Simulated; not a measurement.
# Bi2Ni2N10P2, r2SCAN: a self-consistent calculation at fixed positions

Program: an electronic-structure code (development build), plane waves with its own PAW datasets. The cell is a known structure type with other elements put in, at an estimated volume. It was generated, and needn't be a real material.

## Input

Lengths are in Å, energies in eV and positions fractional. Keys for the starting density, mixing and convergence are left out.

```yaml
crystal:
  lattice:
    - [3.883386, 5.584075, 0.0]
    - [-3.683694, 5.584075, 0.0]
    - [-1.863316, -0.549878, 4.893309]
  atoms:
    - { symbol: Bi, position: [0.9552, 0.275, 0.8972] }
    - { symbol: Bi, position: [0.0448, 0.725, 0.1028] }
    - { symbol: Ni, position: [0.725, 0.1388, 0.323] }
    - { symbol: Ni, position: [0.275, 0.8612, 0.677] }
    - { symbol: "N", position: [0.926, 0.003, 0.7331] }
    - { symbol: "N", position: [0.074, 0.997, 0.2669] }
    - { symbol: P, position: [0.3761, 0.3219, 0.6492] }
    - { symbol: P, position: [0.6239, 0.6781, 0.3508] }
    - { symbol: "N", position: [0.236, 0.555, 0.614] }
    - { symbol: "N", position: [0.764, 0.445, 0.386] }
    - { symbol: "N", position: [0.2954, 0.1625, 0.757] }
    - { symbol: "N", position: [0.7046, 0.8375, 0.243] }
    - { symbol: "N", position: [0.458, 0.25, 0.399] }
    - { symbol: "N", position: [0.542, 0.75, 0.601] }
    - { symbol: "N", position: [0.5919, 0.2893, 0.9002] }
    - { symbol: "N", position: [0.4081, 0.7107, 0.0998] }
kpoints:
  mp_grid: { grid: [3, 3, 4], shift: [0.0, 0.5, 0.0] }
magnetization:
  spin_polarized: false
scf:
  occupations: { method: fermi_dirac }
  lower_state_search: "off"
hamiltonian:
  pseudopotentials: { kind: paw }
  xc: r2scan
basis:
  ecutwfc: 500
```

## Result

- Free energy: -41862.1291 eV per cell, -2616.3831 eV per atom (its zero depends on the PAW datasets)
- Energy extrapolated to zero smearing: -41861.9418 eV per cell
- Valence electrons: 126
- k-points at the start of the run: 19
- Spin: not polarised

Electrons near each atom are the smooth valence density's integral over a sphere (radii in Å: Bi 1.40, Ni 1.38, N 1.02, P 1.39). The spheres may overlap, only waves up to 11 Å⁻¹ are summed, and the values aren't ionic charges.

| Atom | Electrons |
|---|---|
| Bi 1 | 12.74 |
| Bi 2 | 12.74 |
| Ni 3 | 17.72 |
| Ni 4 | 17.72 |
| N 5 | 4.72 |
| N 6 | 4.72 |
| P 7 | 9.16 |
| P 8 | 9.16 |
| N 9 | 5.13 |
| N 10 | 5.13 |
| N 11 | 5.04 |
| N 12 | 5.04 |
| N 13 | 4.90 |
| N 14 | 4.90 |
| N 15 | 4.90 |
| N 16 | 4.90 |

Long-wave Fourier components of the smooth valence density, as its integral over the cell times exp(-iG·r), in electrons:

| h k l | d, Å | Re | Im |
|---|---|---|---|
| 0 1 0 | 6.029 | 17.2 | 0.00 |
| 1 0 0 | 5.905 | 3.02 | 0.00 |
| 1 1 0 | 5.549 | 27.8 | 0.00 |
| 0 0 1 | 4.893 | -6.96 | 0.00 |
| 1 0 -1 | 4.669 | -12.6 | 0.00 |
| 0 1 1 | 4.347 | -5.57 | 0.00 |
| 1 1 -1 | 3.892 | -24.9 | 0.00 |
| 1 -1 0 | 3.538 | -20.1 | 0.00 |
| 1 -1 -1 | 3.519 | -1.30 | 0.00 |
| 1 1 1 | 3.482 | 19.8 | 0.00 |
| 0 1 -1 | 3.417 | -4.70 | 0.00 |
| 1 2 0 | 3.310 | 22.4 | 0.00 |
| 2 1 0 | 3.248 | -5.16 | 0.00 |
| 1 0 1 | 3.244 | 44.9 | 0.00 |

This state isn't known to be the ground state.
